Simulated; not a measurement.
# Co4Sc2, r2SCAN: a self-consistent calculation at fixed positions

Program: an electronic-structure code (development build), plane waves with its own PAW datasets. The cell is a known structure type with other elements put in, at an estimated volume. It was generated, and needn't be a real material.

## Input

Lengths are in Å, energies in eV and positions fractional. Keys for the starting density, mixing and convergence are left out.

```yaml
crystal:
  lattice:
    - [0.0, 3.409442, 3.409442]
    - [3.409442, 0.0, 3.409442]
    - [3.409442, 3.409442, 0.0]
  atoms:
    - { symbol: Co, position: [0.625, 0.625, 0.625] }
    - { symbol: Co, position: [0.125, 0.625, 0.625] }
    - { symbol: Co, position: [0.625, 0.625, 0.125] }
    - { symbol: Co, position: [0.625, 0.125, 0.625] }
    - { symbol: Sc, position: [0.0, 0.0, 0.0] }
    - { symbol: Sc, position: [0.25, 0.25, 0.25] }
kpoints:
  mp_grid: { grid: [5, 5, 5], shift: [0.0, 0.0, 0.0] }
magnetization:
  spin_polarized: false
scf:
  occupations: { method: gaussian, width: 0.0143 }
  lower_state_search: "off"
hamiltonian:
  pseudopotentials: { kind: paw }
  xc: r2scan
basis:
  ecutwfc: 500
```

## Result

- Free energy: -24808.1832 eV per cell, -4134.6972 eV per atom (its zero depends on the PAW datasets)
- Energy extrapolated to zero smearing: -24808.1825 eV per cell
- Valence electrons: 90
- k-points at the start of the run: 10
- Spin: not polarised

Electrons near each atom are the smooth valence density's integral over a sphere (radii in Å: Co 1.39, Sc 1.40). The spheres may overlap, only waves up to 11 Å⁻¹ are summed, and the values aren't ionic charges.

| Atom | Electrons |
|---|---|
| Co 1 | 17.09 |
| Co 2 | 17.09 |
| Co 3 | 17.09 |
| Co 4 | 17.09 |
| Sc 5 | 9.76 |
| Sc 6 | 9.76 |

Long-wave Fourier components of the smooth valence density, as its integral over the cell times exp(-iG·r), in electrons:

| h k l | d, Å | Re | Im |
|---|---|---|---|
| 0 0 1 | 3.937 | -12.3 | 12.3 |
| 0 1 0 | 3.937 | -12.3 | 12.3 |
| 1 0 0 | 3.937 | -12.3 | 12.3 |
| 1 1 1 | 3.937 | -12.3 | -12.3 |
| 0 1 -1 | 2.411 | 10.1 | 0.00 |
| 1 0 -1 | 2.411 | 10.1 | 0.00 |
| 1 1 2 | 2.411 | 10.1 | 0.00 |
| 1 -1 0 | 2.411 | 10.1 | 0.00 |
| 1 2 1 | 2.411 | 10.1 | 0.00 |
| 2 1 1 | 2.411 | 10.1 | 0.00 |
| 0 1 2 | 2.056 | 18.1 | 18.1 |
| 0 2 1 | 2.056 | 18.1 | 18.1 |
| 1 0 2 | 2.056 | 18.1 | 18.1 |
| 1 1 -1 | 2.056 | 18.1 | -18.1 |

This state isn't known to be the ground state.
